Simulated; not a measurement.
# STh, PBE: a self-consistent calculation at fixed positions

Program: an electronic-structure code (development build), plane waves with its own PAW datasets. The cell matches entry 1538652 of the Crystallography Open Database, at 1.045 times its volume per atom.

## Input

Lengths are in Å, energies in eV and positions fractional. Keys for the starting density, mixing and convergence are left out.

```yaml
crystal:
  lattice:
    - [0.0, 2.877726, 2.877726]
    - [2.877726, 0.0, 2.877726]
    - [2.877726, 2.877726, 0.0]
  atoms:
    - { symbol: S, position: [0.0, 0.0, 0.0] }
    - { symbol: Th, position: [0.5, 0.5, 0.5] }
kpoints:
  mp_grid: { grid: [5, 5, 5], shift: [0.0, 0.0, 0.0] }
magnetization:
  spin_polarized: false
scf:
  occupations: { method: fermi_dirac, width: 0.0239 }
  lower_state_search: "off"
hamiltonian:
  pseudopotentials: { kind: paw }
  xc: pbe
basis:
  ecutwfc: 420
```

## Result

- Free energy: -14139.3747 eV per cell, -7069.6873 eV per atom (its zero depends on the PAW datasets)
- Energy extrapolated to zero smearing: -14139.3698 eV per cell
- Valence electrons: 18
- k-points at the start of the run: 10
- Spin: not polarised

Electrons near each atom are the smooth valence density's integral over a sphere (radii in Å: S 1.32, Th 1.40). The spheres may overlap, only waves up to 11 Å⁻¹ are summed, and the values aren't ionic charges.

| Atom | Electrons |
|---|---|
| S 1 | 5.55 |
| Th 2 | 8.60 |

Long-wave Fourier components of the smooth valence density, as its integral over the cell times exp(-iG·r), in electrons:

| h k l | d, Å | Re | Im |
|---|---|---|---|
| 0 1 0 | 3.323 | -1.54 | 0.00 |
| 1 0 0 | 3.323 | -1.54 | 0.00 |
| 0 0 1 | 3.323 | -1.54 | 0.00 |
| 1 1 1 | 3.323 | -1.54 | 0.00 |
| 0 1 1 | 2.878 | 5.91 | 0.00 |
| 1 0 1 | 2.878 | 5.91 | 0.00 |
| 1 1 0 | 2.878 | 5.91 | 0.00 |
| 0 1 -1 | 2.035 | 2.03 | 0.00 |
| 1 0 -1 | 2.035 | 2.03 | 0.00 |
| 1 1 2 | 2.035 | 2.03 | 0.00 |
| 1 2 1 | 2.035 | 2.03 | 0.00 |
| 1 -1 0 | 2.035 | 2.03 | 0.00 |
| 2 1 1 | 2.035 | 2.03 | 0.00 |
| 0 2 1 | 1.735 | -0.07 | 0.00 |

This state isn't known to be the ground state.
